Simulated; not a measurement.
# Ni2S2O8, r2SCAN: a self-consistent calculation at fixed positions

Program: an electronic-structure code (development build), plane waves with its own PAW datasets. The cell is a known structure type with other elements put in, at an estimated volume. It was generated, and needn't be a real material.

## Input

Lengths are in Å, energies in eV and positions fractional. Keys for the starting density, mixing and convergence are left out.

```yaml
crystal:
  lattice:
    - [2.875344, 4.320359, 0.0]
    - [2.875344, -4.320359, 0.0]
    - [0.0, 0.0, -6.448282]
  atoms:
    - { symbol: Ni, position: [0.0, 0.0, 0.0] }
    - { symbol: Ni, position: [0.0, 0.0, 0.5] }
    - { symbol: S, position: [0.355, 0.645, 0.75] }
    - { symbol: S, position: [0.645, 0.355, 0.25] }
    - { symbol: O, position: [0.24, 0.76, 0.97] }
    - { symbol: O, position: [0.76, 0.24, 0.47] }
    - { symbol: O, position: [0.76, 0.24, 0.03] }
    - { symbol: O, position: [0.24, 0.76, 0.53] }
    - { symbol: O, position: [0.24, 0.28, 0.75] }
    - { symbol: O, position: [0.76, 0.72, 0.25] }
    - { symbol: O, position: [0.28, 0.24, 0.25] }
    - { symbol: O, position: [0.72, 0.76, 0.75] }
kpoints:
  mp_grid: { grid: [4, 4, 3], shift: [0.0, 0.0, 0.5] }
magnetization:
  spin_polarized: false
scf:
  occupations: { method: fermi_dirac }
  lower_state_search: "off"
hamiltonian:
  pseudopotentials: { kind: paw }
  xc: r2scan
basis:
  ecutwfc: 500
```

## Result

- Free energy: -18035.4447 eV per cell, -1502.9537 eV per atom (its zero depends on the PAW datasets)
- Energy extrapolated to zero smearing: -18035.3141 eV per cell
- Valence electrons: 96
- k-points at the start of the run: 14
- Spin: not polarised

Electrons near each atom are the smooth valence density's integral over a sphere (radii in Å: Ni 1.38, S 1.32, O 0.95). The spheres may overlap, only waves up to 11 Å⁻¹ are summed, and the values aren't ionic charges.

| Atom | Electrons |
|---|---|
| Ni 1 | 17.15 |
| Ni 2 | 17.15 |
| S 3 | 6.30 |
| S 4 | 6.30 |
| O 5 | 5.57 |
| O 6 | 5.57 |
| O 7 | 5.57 |
| O 8 | 5.57 |
| O 9 | 5.57 |
| O 10 | 5.57 |
| O 11 | 5.57 |
| O 12 | 5.57 |

Long-wave Fourier components of the smooth valence density, as its integral over the cell times exp(-iG·r), in electrons:

| h k l | d, Å | Re | Im |
|---|---|---|---|
| 0 1 0 | 4.787 | 26.6 | 0.00 |
| 1 0 0 | 4.787 | 26.6 | 0.00 |
| 1 -1 0 | 4.320 | 28.0 | 0.00 |
| 0 1 1 | 3.844 | -8.74 | 0.00 |
| 0 1 -1 | 3.844 | 8.74 | 0.00 |
| 1 0 1 | 3.844 | 8.74 | 0.00 |
| 1 0 -1 | 3.844 | -8.74 | 0.00 |
| 1 -1 1 | 3.589 | -9.76 | 0.00 |
| 1 -1 -1 | 3.589 | 9.76 | 0.00 |
| 0 0 2 | 3.224 | 21.6 | 0.00 |
| 1 1 0 | 2.875 | 30.2 | 0.00 |
| 0 1 2 | 2.674 | 29.6 | 0.00 |
| 0 1 -2 | 2.674 | 29.6 | 0.00 |
| 1 0 2 | 2.674 | 29.6 | 0.00 |

This state isn't known to be the ground state.
